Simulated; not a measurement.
# LuPd, PBE: a self-consistent calculation at fixed positions

Program: an electronic-structure code (development build), plane waves with its own PAW datasets. The cell is a known structure type with other elements put in, at an estimated volume. It was generated, and needn't be a real material.

## Input

Lengths are in Å, energies in eV and positions fractional. Keys for the starting density, mixing and convergence are left out.

```yaml
crystal:
  lattice:
    - [3.648633, 0.0, 0.0]
    - [0.0, 3.648633, 0.0]
    - [0.0, 0.0, 3.648633]
  atoms:
    - { symbol: Lu, position: [0.0, 0.0, 0.0] }
    - { symbol: Pd, position: [0.5, 0.5, 0.5] }
kpoints:
  mp_grid: { grid: [5, 5, 5], shift: [0.5, 0.5, 0.5] }
magnetization:
  spin_polarized: false
scf:
  occupations: { method: fermi_dirac }
  lower_state_search: "off"
hamiltonian:
  pseudopotentials: { kind: paw }
  xc: pbe
basis:
  ecutwfc: 420
```

## Result

- Free energy: -21706.8900 eV per cell, -10853.4450 eV per atom (its zero depends on the PAW datasets)
- Energy extrapolated to zero smearing: -21706.8858 eV per cell
- Valence electrons: 43
- k-points at the start of the run: 10
- Spin: not polarised

Electrons near each atom are the smooth valence density's integral over a sphere (radii in Å: Lu 1.40, Pd 1.40). The spheres may overlap, only waves up to 11 Å⁻¹ are summed, and the values aren't ionic charges.

| Atom | Electrons |
|---|---|
| Lu 1 | 22.65 |
| Pd 2 | 17.18 |

Long-wave Fourier components of the smooth valence density, as its integral over the cell times exp(-iG·r), in electrons:

| h k l | d, Å | Re | Im |
|---|---|---|---|
| 0 0 1 | 3.649 | 5.56 | 0.00 |
| 0 1 0 | 3.649 | 5.56 | 0.00 |
| 1 0 0 | 3.649 | 5.56 | 0.00 |
| 0 1 1 | 2.580 | 25.7 | 0.00 |
| 0 1 -1 | 2.580 | 25.7 | 0.00 |
| 1 0 1 | 2.580 | 25.7 | 0.00 |
| 1 0 -1 | 2.580 | 25.7 | 0.00 |
| 1 1 0 | 2.580 | 25.7 | 0.00 |
| 1 -1 0 | 2.580 | 25.7 | 0.00 |
| 1 1 1 | 2.107 | 5.38 | 0.00 |
| 1 1 -1 | 2.107 | 5.38 | 0.00 |
| 1 -1 1 | 2.107 | 5.38 | 0.00 |
| 1 -1 -1 | 2.107 | 5.38 | 0.00 |
| 0 0 2 | 1.824 | 17.7 | 0.00 |

This state isn't known to be the ground state.
